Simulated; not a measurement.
# CeN, a composed functional: a self-consistent calculation at fixed positions

Program: an electronic-structure code (development build), plane waves with its own PAW datasets. The cell is strained, with displaced atoms. It was generated, and needn't be a real material.

## Input

Lengths are in Å, energies in eV and positions fractional. Keys for the starting density, mixing and convergence are left out.

```yaml
crystal:
  lattice:
    - [-0.004031, 2.577172, 2.586503]
    - [2.562331, 0.011525, 2.570946]
    - [2.54758, 2.546864, 0.026276]
  atoms:
    - { symbol: Ce, position: [0.981462, 0.996632, 0.003217] }
    - { symbol: "N", position: [0.440952, 0.460949, 0.577938] }
kpoints:
  mp_grid: { grid: [6, 6, 6], shift: [0.0, 0.0, 0.0] }
magnetization:
  spin_polarized: false
scf:
  occupations: { method: fermi_dirac, width: 0.0359 }
  lower_state_search: "off"
hamiltonian:
  pseudopotentials: { kind: paw }
  xc: { exchange: b88, correlation: vwn5 }
basis:
  ecutwfc: 420
```

## Result

- Free energy: -7061.6177 eV per cell, -3530.8089 eV per atom (its zero depends on the PAW datasets)
- Energy extrapolated to zero smearing: -7061.6112 eV per cell
- Valence electrons: 17
- k-points at the start of the run: 112
- Spin: not polarised

Electrons near each atom are the smooth valence density's integral over a sphere (radii in Å: Ce 1.40, N 1.02). The spheres may overlap, only waves up to 11 Å⁻¹ are summed, and the values aren't ionic charges.

| Atom | Electrons |
|---|---|
| Ce 1 | 9.46 |
| N 2 | 4.84 |

Long-wave Fourier components of the smooth valence density, as its integral over the cell times exp(-iG·r), in electrons:

| h k l | d, Å | Re | Im |
|---|---|---|---|
| 1 0 0 | 2.975 | 1.24 | -0.75 |
| 1 1 1 | 2.968 | 1.02 | 0.08 |
| 0 1 0 | 2.951 | 1.10 | -0.76 |
| 0 0 1 | 2.928 | 1.37 | 1.55 |
| 1 1 0 | 2.565 | 5.84 | 2.26 |
| 0 1 1 | 2.557 | 6.32 | -0.75 |
| 1 0 1 | 2.556 | 6.37 | -0.05 |
| 2 1 1 | 1.826 | 2.36 | 1.02 |
| 1 2 1 | 1.815 | 2.41 | 0.73 |
| 1 -1 0 | 1.814 | 2.52 | 0.29 |
| 1 0 -1 | 1.807 | 1.90 | 1.39 |
| 1 1 2 | 1.801 | 2.35 | -0.52 |
| 0 1 -1 | 1.796 | 2.00 | 1.15 |
| 2 2 1 | 1.554 | -0.79 | -0.77 |

This state isn't known to be the ground state.
